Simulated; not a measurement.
# Ir4Sb12, r2SCAN: a self-consistent calculation at fixed positions

Program: an electronic-structure code (development build), plane waves with its own PAW datasets. The cell is strained, with displaced atoms. It was generated, and needn't be a real material.

## Input

Lengths are in Å, energies in eV and positions fractional. Keys for the starting density, mixing and convergence are left out.

```yaml
crystal:
  lattice:
    - [-4.614267, 4.535628, 4.436671]
    - [4.592381, -4.671531, 4.550688]
    - [4.562144, 4.619408, -4.572574]
  atoms:
    - { symbol: Ir, position: [0.505284, 0.521619, 0.517476] }
    - { symbol: Ir, position: [0.00551, 0.977415, 0.492996] }
    - { symbol: Ir, position: [0.480784, 0.005297, 0.985586] }
    - { symbol: Ir, position: [0.022704, 0.513617, 0.02387] }
    - { symbol: Sb, position: [0.476678, 0.160895, 0.325085] }
    - { symbol: Sb, position: [0.807921, 0.147143, 0.666895] }
    - { symbol: Sb, position: [0.492883, 0.856577, 0.662588] }
    - { symbol: Sb, position: [0.190968, 0.844125, 0.343926] }
    - { symbol: Sb, position: [0.359508, 0.517852, 0.203759] }
    - { symbol: Sb, position: [0.659504, 0.822274, 0.151831] }
    - { symbol: Sb, position: [0.667209, 0.505632, 0.855053] }
    - { symbol: Sb, position: [0.31982, 0.19031, 0.815269] }
    - { symbol: Sb, position: [0.145236, 0.313445, 0.499763] }
    - { symbol: Sb, position: [0.175522, 0.664719, 0.832733] }
    - { symbol: Sb, position: [0.869208, 0.670767, 0.518082] }
    - { symbol: Sb, position: [0.864231, 0.349195, 0.219705] }
kpoints:
  mp_grid: { grid: [3, 3, 3], shift: [0.5, 0.0, 0.0] }
magnetization:
  spin_polarized: false
scf:
  occupations: { method: fermi_dirac }
  lower_state_search: "off"
hamiltonian:
  pseudopotentials: { kind: paw }
  xc: r2scan
basis:
  ecutwfc: 500
```

## Result

- Free energy: -125786.6325 eV per cell, -7861.6645 eV per atom (its zero depends on the PAW datasets)
- Energy extrapolated to zero smearing: -125786.6301 eV per cell
- Valence electrons: 248
- k-points at the start of the run: 14
- Spin: not polarised

Electrons near each atom are the smooth valence density's integral over a sphere (radii in Å: Ir 1.40, Sb 1.40). The spheres may overlap, only waves up to 11 Å⁻¹ are summed, and the values aren't ionic charges.

| Atom | Electrons |
|---|---|
| Ir 1 | 16.40 |
| Ir 2 | 16.70 |
| Ir 3 | 16.40 |
| Ir 4 | 16.37 |
| Sb 5 | 13.20 |
| Sb 6 | 13.18 |
| Sb 7 | 13.41 |
| Sb 8 | 13.48 |
| Sb 9 | 13.37 |
| Sb 10 | 13.21 |
| Sb 11 | 13.24 |
| Sb 12 | 13.40 |
| Sb 13 | 13.32 |
| Sb 14 | 13.35 |
| Sb 15 | 13.36 |
| Sb 16 | 13.25 |

Long-wave Fourier components of the smooth valence density, as the integral over the cell of the density times exp(-iG·r), in electrons:

| h k l | d, Å | Re | Im |
|---|---|---|---|
| 0 1 -1 | 6.510 | -15.1 | -3.37 |
| 1 -1 0 | 6.510 | -14.1 | -1.71 |
| 0 0 1 | 6.435 | -19.1 | -0.78 |
| 1 0 -1 | 6.428 | -15.1 | 4.81 |
| 0 1 0 | 6.396 | -10.9 | 6.14 |
| 1 0 0 | 6.317 | -12.6 | -8.52 |
| 1 -1 -1 | 4.577 | -46.5 | -1.51 |
| 1 -1 1 | 4.576 | -44.0 | 3.26 |
| 1 1 -1 | 4.492 | -43.0 | 2.31 |
| 1 -2 1 | 3.774 | -16.3 | -3.54 |
| 1 -2 0 | 3.752 | -13.0 | -1.12 |
| 0 1 -2 | 3.752 | -11.7 | 10.3 |
| 1 0 -2 | 3.736 | -9.27 | 1.61 |
| 0 2 -1 | 3.728 | -10.4 | -2.96 |

This state isn't known to be the ground state.
